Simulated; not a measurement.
# V2O8Ce2, r2SCAN +U: a self-consistent calculation at fixed positions

Program: an electronic-structure code (development build), plane waves with its own PAW datasets. The cell matches entry 7223689 of the Crystallography Open Database, at 0.980 times its volume per atom.

## Input

Lengths are in Å, energies in eV and positions fractional. Keys for the starting density, mixing and convergence are left out.

```yaml
crystal:
  lattice:
    - [-3.667246, 3.667246, 3.221196]
    - [3.667246, -3.667246, 3.221196]
    - [3.667246, 3.667246, -3.221196]
  atoms:
    - { symbol: V, position: [0.625, 0.375, 0.25] }
    - { symbol: V, position: [0.375, 0.625, 0.75] }
    - { symbol: O, position: [0.6349, 0.2066, 0.4283] }
    - { symbol: O, position: [0.2066, 0.2783, 0.5717] }
    - { symbol: O, position: [0.2783, 0.2066, 0.0717] }
    - { symbol: O, position: [0.2066, 0.6349, 0.9283] }
    - { symbol: O, position: [0.3651, 0.7934, 0.5717] }
    - { symbol: O, position: [0.7934, 0.3651, 0.0717] }
    - { symbol: O, position: [0.7217, 0.7934, 0.9283] }
    - { symbol: O, position: [0.7934, 0.7217, 0.4283] }
    - { symbol: Ce, position: [0.875, 0.125, 0.75] }
    - { symbol: Ce, position: [0.125, 0.875, 0.25] }
kpoints:
  mp_grid: { grid: [4, 4, 4], shift: [0.0, 0.0, 0.0] }
magnetization:
  spin_polarized: false
scf:
  occupations: { method: fermi_dirac, width: 0.0244 }
hamiltonian:
  pseudopotentials: { kind: paw }
  xc: r2scan
  hubbard:
    projectors: all-electron-ortho-atomic
    sites:
      - { species: Ce, l: f, u_eff: 3.04 }
      - { species: V, l: d, u_eff: 3.43 }
basis:
  ecutwfc: 500
```

## Result

- Free energy: -23569.6930 eV per cell, -1964.1411 eV per atom (its zero depends on the PAW datasets)
- Energy extrapolated to zero smearing: -23569.6811 eV per cell
- Valence electrons: 98
- k-points at the start of the run: 13
- Spin: not polarised

Electrons near each atom are the smooth valence density's integral over a sphere (radii in Å: V 1.40, O 0.95, Ce 1.40). The spheres may overlap, only waves up to 11 Å⁻¹ are summed, and the values aren't ionic charges.

| Atom | Electrons |
|---|---|
| V 1 | 14.97 |
| V 2 | 14.97 |
| O 3 | 5.79 |
| O 4 | 5.79 |
| O 5 | 5.79 |
| O 6 | 5.79 |
| O 7 | 5.79 |
| O 8 | 5.79 |
| O 9 | 5.79 |
| O 10 | 5.79 |
| Ce 11 | 9.22 |
| Ce 12 | 9.22 |

Eigenvalues of the Hubbard occupation matrices (for one spin):

- V 1 3d: 0.27 0.32 0.34 0.34 0.34
- V 2 3d: 0.27 0.32 0.34 0.34 0.34
- Ce 11 4f: 0.01 0.01 0.01 0.02 0.02 0.02 0.42
- Ce 12 4f: 0.01 0.01 0.01 0.02 0.02 0.02 0.42

Long-wave Fourier components of the smooth valence density, as its integral over the cell times exp(-iG·r), in electrons:

| h k l | d, Å | Re | Im |
|---|---|---|---|
| 0 1 0 | 4.840 | -6.94 | 0.00 |
| 0 1 -1 | 4.840 | 6.94 | 0.00 |
| 1 0 0 | 4.840 | -6.94 | 0.00 |
| 1 0 -1 | 4.840 | -6.94 | 0.00 |
| 1 -1 1 | 3.667 | -38.0 | 0.00 |
| 1 -1 -1 | 3.667 | 38.0 | 0.00 |
| 0 1 1 | 2.923 | -15.6 | 0.00 |
| 0 1 -2 | 2.923 | 15.6 | 0.00 |
| 1 0 1 | 2.923 | 15.6 | 0.00 |
| 1 0 -2 | 2.923 | 15.6 | 0.00 |
| 1 -2 0 | 2.923 | 15.6 | 0.00 |
| 1 -2 1 | 2.923 | 15.6 | 0.00 |
| 2 -1 0 | 2.923 | 15.6 | 0.00 |
| 2 -1 -1 | 2.923 | -15.6 | 0.00 |

This state isn't known to be the ground state.
